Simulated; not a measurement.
# Bi4Ni4, a composed functional: a self-consistent calculation at fixed positions

Program: an electronic-structure code (development build), plane waves with its own PAW datasets. The cell is a known structure type with other elements put in, then strained and with its atoms displaced. It was generated, and needn't be a real material.

## Input

Lengths are in Å, energies in eV and positions fractional. Keys for the starting density, mixing and convergence are left out.

```yaml
crystal:
  lattice:
    - [5.086868, 0.010127, -0.070145]
    - [0.008257, 4.185304, 0.037593]
    - [-0.106341, 0.069899, 7.99655]
  atoms:
    - { symbol: Bi, position: [0.255738, 0.473738, 0.176343] }
    - { symbol: Bi, position: [0.749362, 0.51292, 0.809418] }
    - { symbol: Ni, position: [0.230447, 0.96074, 0.430036] }
    - { symbol: Ni, position: [0.721938, 0.997991, 0.626977] }
    - { symbol: Bi, position: [0.284352, 0.007077, 0.741523] }
    - { symbol: Bi, position: [0.759907, 0.980682, 0.271405] }
    - { symbol: Ni, position: [0.96066, 0.515451, 0.510048] }
    - { symbol: Ni, position: [0.511724, 0.495016, 0.478924] }
kpoints:
  mp_grid: { grid: [2, 3, 2], shift: [0, 0, 0] }
magnetization:
  spin_polarized: false
scf:
  occupations: { method: fermi_dirac }
hamiltonian:
  pseudopotentials: { kind: paw }
  xc: { exchange: pbe, correlation: pbe, exx: { coeff: 0.213 } }
basis:
  ecutwfc: 420
```

## Result

The hybrid ran on the mesh above. Its free energy and density were then corrected to a 4×4×3 mesh, by adding the change that a PBE run showed between the two meshes.

- Free energy: -72939.4278 eV per cell, -9117.4285 eV per atom (its zero depends on the PAW datasets)
- Valence electrons: 132
- k-points at the start of the run: 8
- Spin: not polarised

Electrons near each atom are the smooth valence density's integral over a sphere (radii in Å: Bi 1.40, Ni 1.38). The spheres may overlap, only waves up to 11 Å⁻¹ are summed, and the values aren't ionic charges.

| Atom | Electrons |
|---|---|
| Bi 1 | 12.76 |
| Bi 2 | 12.93 |
| Ni 3 | 17.77 |
| Ni 4 | 18.00 |
| Bi 5 | 12.91 |
| Bi 6 | 12.77 |
| Ni 7 | 17.70 |
| Ni 8 | 17.74 |

Long-wave Fourier components of the smooth valence density, as its integral over the cell times exp(-iG·r), in electrons:

| h k l | d, Å | Re | Im |
|---|---|---|---|
| 0 0 1 | 7.993 | -53.6 | 4.41 |
| 1 0 0 | 5.085 | -3.55 | 5.31 |
| 1 0 -1 | 4.344 | 16.6 | -1.01 |
| 1 0 1 | 4.239 | -15.8 | -5.71 |
| 0 1 0 | 4.185 | -0.34 | 4.94 |
| 0 0 2 | 3.997 | 5.97 | -1.03 |
| 0 1 1 | 3.735 | -2.73 | 0.30 |
| 0 1 -1 | 3.681 | -4.06 | -10.3 |
| 1 1 0 | 3.238 | -1.84 | -1.82 |
| 1 -1 0 | 3.224 | -0.80 | -6.53 |
| 1 0 -2 | 3.185 | -6.68 | -4.87 |
| 1 0 2 | 3.102 | 12.0 | -6.85 |
| 1 -1 -1 | 3.023 | -11.2 | 16.0 |
| 1 1 -1 | 3.005 | -17.9 | 12.6 |

This state isn't known to be the ground state.
